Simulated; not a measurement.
# N6Li7Pb, RPBE: a self-consistent calculation at fixed positions

Program: an electronic-structure code (development build), plane waves with its own PAW datasets. The cell is a known structure type with other elements put in, then strained and with its atoms displaced. It was generated, and needn't be a real material.

## Input

Lengths are in Å, energies in eV and positions fractional. Keys for the starting density, mixing and convergence are left out.

```yaml
crystal:
  lattice:
    - [5.424771, 0.016124, 0.035907]
    - [-2.698422, 4.656837, -0.070936]
    - [0.024167, -3.166967, 5.115523]
  atoms:
    - { symbol: "N", position: [0.406018, 0.189758, 0.243035] }
    - { symbol: "N", position: [0.052596, 0.457782, 0.243195] }
    - { symbol: "N", position: [0.792597, 0.848917, 0.241039] }
    - { symbol: Li, position: [0.43839, 0.57314, 0.323848] }
    - { symbol: Li, position: [0.743754, 0.185135, 0.324259] }
    - { symbol: Li, position: [0.135002, 0.890469, 0.331366] }
    - { symbol: "N", position: [0.887115, 0.511262, 0.752171] }
    - { symbol: "N", position: [0.241705, 0.125192, 0.755879] }
    - { symbol: "N", position: [0.624309, 0.863776, 0.754221] }
    - { symbol: Li, position: [0.524521, 0.448333, 0.672385] }
    - { symbol: Li, position: [0.220908, 0.751548, 0.674397] }
    - { symbol: Li, position: [0.926494, 0.140095, 0.672866] }
    - { symbol: Li, position: [0.676424, 0.338296, 0.01196] }
    - { symbol: Pb, position: [0.005381, 0.005723, 0.001248] }
kpoints:
  mp_grid: { grid: [4, 5, 4], shift: [0.5, 0.5, 0.0] }
magnetization:
  spin_polarized: false
scf:
  occupations: { method: fermi_dirac }
  lower_state_search: "off"
hamiltonian:
  pseudopotentials: { kind: paw }
  xc: rpbe
basis:
  ecutwfc: 420
```

## Result

- Free energy: -15661.0188 eV per cell, -1118.6442 eV per atom (its zero depends on the PAW datasets)
- Energy extrapolated to zero smearing: -15660.8069 eV per cell
- Valence electrons: 65
- k-points at the start of the run: 40
- Spin: not polarised

Electrons near each atom are the smooth valence density's integral over a sphere (radii in Å: N 1.02, Li 1.40, Pb 1.40). The spheres may overlap, only waves up to 11 Å⁻¹ are summed, and the values aren't ionic charges.

| Atom | Electrons |
|---|---|
| N 1 | 4.76 |
| N 2 | 4.78 |
| N 3 | 4.77 |
| Li 4 | 4.30 |
| Li 5 | 4.40 |
| Li 6 | 4.32 |
| N 7 | 4.74 |
| N 8 | 4.77 |
| N 9 | 4.73 |
| Li 10 | 4.29 |
| Li 11 | 4.42 |
| Li 12 | 4.28 |
| Li 13 | 3.52 |
| Pb 14 | 12.97 |

Long-wave Fourier components of the smooth valence density, as its integral over the cell times exp(-iG·r), in electrons:

| h k l | d, Å | Re | Im |
|---|---|---|---|
| 0 0 1 | 5.079 | 7.45 | -0.28 |
| 1 0 0 | 4.493 | 10.6 | 2.43 |
| 0 1 -1 | 4.488 | 10.8 | -2.97 |
| 1 -1 0 | 4.442 | 10.4 | -2.85 |
| 1 -1 1 | 4.027 | 9.23 | -2.38 |
| 1 0 -1 | 4.001 | 8.97 | 2.56 |
| 0 1 0 | 3.938 | 9.44 | -3.09 |
| 0 1 -2 | 2.983 | 5.91 | -2.11 |
| 1 0 1 | 2.960 | 6.21 | 1.65 |
| 1 -1 -1 | 2.921 | 5.75 | -1.74 |
| 2 -1 0 | 2.712 | -5.52 | -0.34 |
| 1 1 -1 | 2.705 | -6.17 | -0.39 |
| 1 -2 1 | 2.690 | -5.31 | -0.03 |
| 1 -1 2 | 2.580 | 4.46 | -1.22 |

This state isn't known to be the ground state.
